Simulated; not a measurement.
# Na4HgP2, PBE: a self-consistent calculation at fixed positions

Program: an electronic-structure code (development build), plane waves with its own PAW datasets. The cell matches entry 7222946 of the Crystallography Open Database, at 1.019 times its volume per atom.

## Input

Lengths are in Å, energies in eV and positions fractional. Keys for the starting density, mixing and convergence are left out.

```yaml
crystal:
  lattice:
    - [5.03882, 0.0, 0.0]
    - [-2.51941, 4.363751, 0.0]
    - [0.0, -2.909164, 8.534531]
  atoms:
    - { symbol: Na, position: [0.2075, 0.415, 0.6225] }
    - { symbol: Na, position: [0.7925, 0.585, 0.3775] }
    - { symbol: Hg, position: [0.0, 0.0, 0.0] }
    - { symbol: P, position: [0.0933, 0.1866, 0.2799] }
    - { symbol: P, position: [0.9067, 0.8134, 0.7201] }
    - { symbol: Na, position: [0.4019, 0.8038, 0.2057] }
    - { symbol: Na, position: [0.5981, 0.1962, 0.7943] }
kpoints:
  mp_grid: { grid: [4, 4, 2], shift: [0.0, 0.0, 0.5] }
magnetization:
  spin_polarized: false
scf:
  occupations: { method: fermi_dirac }
  lower_state_search: "off"
hamiltonian:
  pseudopotentials: { kind: paw }
  xc: pbe
basis:
  ecutwfc: 420
```

## Result

- Free energy: -21273.0933 eV per cell, -3039.0133 eV per atom (its zero depends on the PAW datasets)
- Energy extrapolated to zero smearing: -21273.0927 eV per cell
- Valence electrons: 66
- k-points at the start of the run: 10
- Spin: not polarised

Electrons near each atom are the smooth valence density's integral over a sphere (radii in Å: Na 1.40, Hg 1.40, P 1.39). The spheres may overlap, only waves up to 11 Å⁻¹ are summed, and the values aren't ionic charges.

| Atom | Electrons |
|---|---|
| Na 1 | 8.26 |
| Na 2 | 8.26 |
| Hg 3 | 18.73 |
| P 4 | 4.45 |
| P 5 | 4.45 |
| Na 6 | 8.26 |
| Na 7 | 8.26 |

Long-wave Fourier components of the smooth valence density, as its integral over the cell times exp(-iG·r), in electrons:

| h k l | d, Å | Re | Im |
|---|---|---|---|
| 0 0 1 | 8.534 | 9.43 | 0.00 |
| 0 1 -1 | 4.302 | 12.8 | 0.00 |
| 1 0 0 | 4.302 | 12.8 | 0.00 |
| 1 -1 0 | 4.302 | 12.8 | 0.00 |
| 0 0 2 | 4.267 | -2.90 | 0.00 |
| 0 1 0 | 4.130 | 9.90 | 0.00 |
| 1 0 -1 | 4.130 | 9.90 | 0.00 |
| 1 -1 1 | 4.130 | 9.90 | 0.00 |
| 0 1 -2 | 3.606 | 6.42 | 0.00 |
| 1 0 1 | 3.606 | 6.42 | 0.00 |
| 1 -1 -1 | 3.606 | 6.42 | 0.00 |
| 0 1 1 | 3.321 | 36.4 | 0.00 |
| 1 0 -2 | 3.321 | 36.4 | 0.00 |
| 1 -1 2 | 3.321 | 36.4 | 0.00 |

This state isn't known to be the ground state.
